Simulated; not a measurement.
# KF, PBE: a self-consistent calculation at fixed positions

Program: an electronic-structure code (development build), plane waves with its own PAW datasets. The cell is strained, with displaced atoms. It was generated, and needn't be a real material.

## Input

Lengths are in Å, energies in eV and positions fractional. Keys for the starting density, mixing and convergence are left out.

```yaml
crystal:
  lattice:
    - [-0.01699, 2.796975, 2.75895]
    - [2.694342, 0.035416, 2.706544]
    - [2.740288, 2.790515, -0.01053]
  atoms:
    - { symbol: K, position: [0.94049, 0.052498, 0.054444] }
    - { symbol: F, position: [0.459976, 0.613616, 0.413935] }
kpoints:
  mp_grid: { grid: [6, 6, 6], shift: [0.0, 0.0, 0.5] }
magnetization:
  spin_polarized: false
scf:
  occupations: { method: gaussian, width: 0.2791 }
  lower_state_search: "off"
hamiltonian:
  pseudopotentials: { kind: paw }
  xc: pbe
basis:
  ecutwfc: 420
```

## Result

- Free energy: -2348.6879 eV per cell, -1174.3439 eV per atom (its zero depends on the PAW datasets)
- Energy extrapolated to zero smearing: -2348.6879 eV per cell
- Valence electrons: 16
- k-points at the start of the run: 108
- Spin: not polarised

Electrons near each atom are the smooth valence density's integral over a sphere (radii in Å: K 1.40, F 0.96). The spheres may overlap, only waves up to 11 Å⁻¹ are summed, and the values aren't ionic charges.

| Atom | Electrons |
|---|---|
| K 1 | 7.88 |
| F 2 | 6.69 |

Long-wave Fourier components of the smooth valence density, as its integral over the cell times exp(-iG·r), in electrons:

| h k l | d, Å | Re | Im |
|---|---|---|---|
| 1 0 0 | 3.200 | -0.61 | 0.52 |
| 0 0 1 | 3.191 | 0.10 | -4.77 |
| 1 1 1 | 3.173 | -0.65 | -2.01 |
| 0 1 0 | 3.120 | 0.66 | 2.03 |
| 1 0 1 | 2.776 | 8.47 | 3.97 |
| 1 1 0 | 2.737 | 9.39 | -2.17 |
| 0 1 1 | 2.725 | 8.83 | -3.78 |
| 2 1 1 | 1.964 | 6.51 | 1.48 |
| 1 1 2 | 1.955 | 5.41 | 0.57 |
| 1 0 -1 | 1.954 | 5.82 | 0.73 |
| 1 -1 0 | 1.934 | 4.27 | 4.92 |
| 0 1 -1 | 1.934 | 3.93 | -3.60 |
| 1 2 1 | 1.909 | 5.18 | -3.80 |
| 2 1 2 | 1.677 | -0.12 | -2.92 |

This state isn't known to be the ground state.
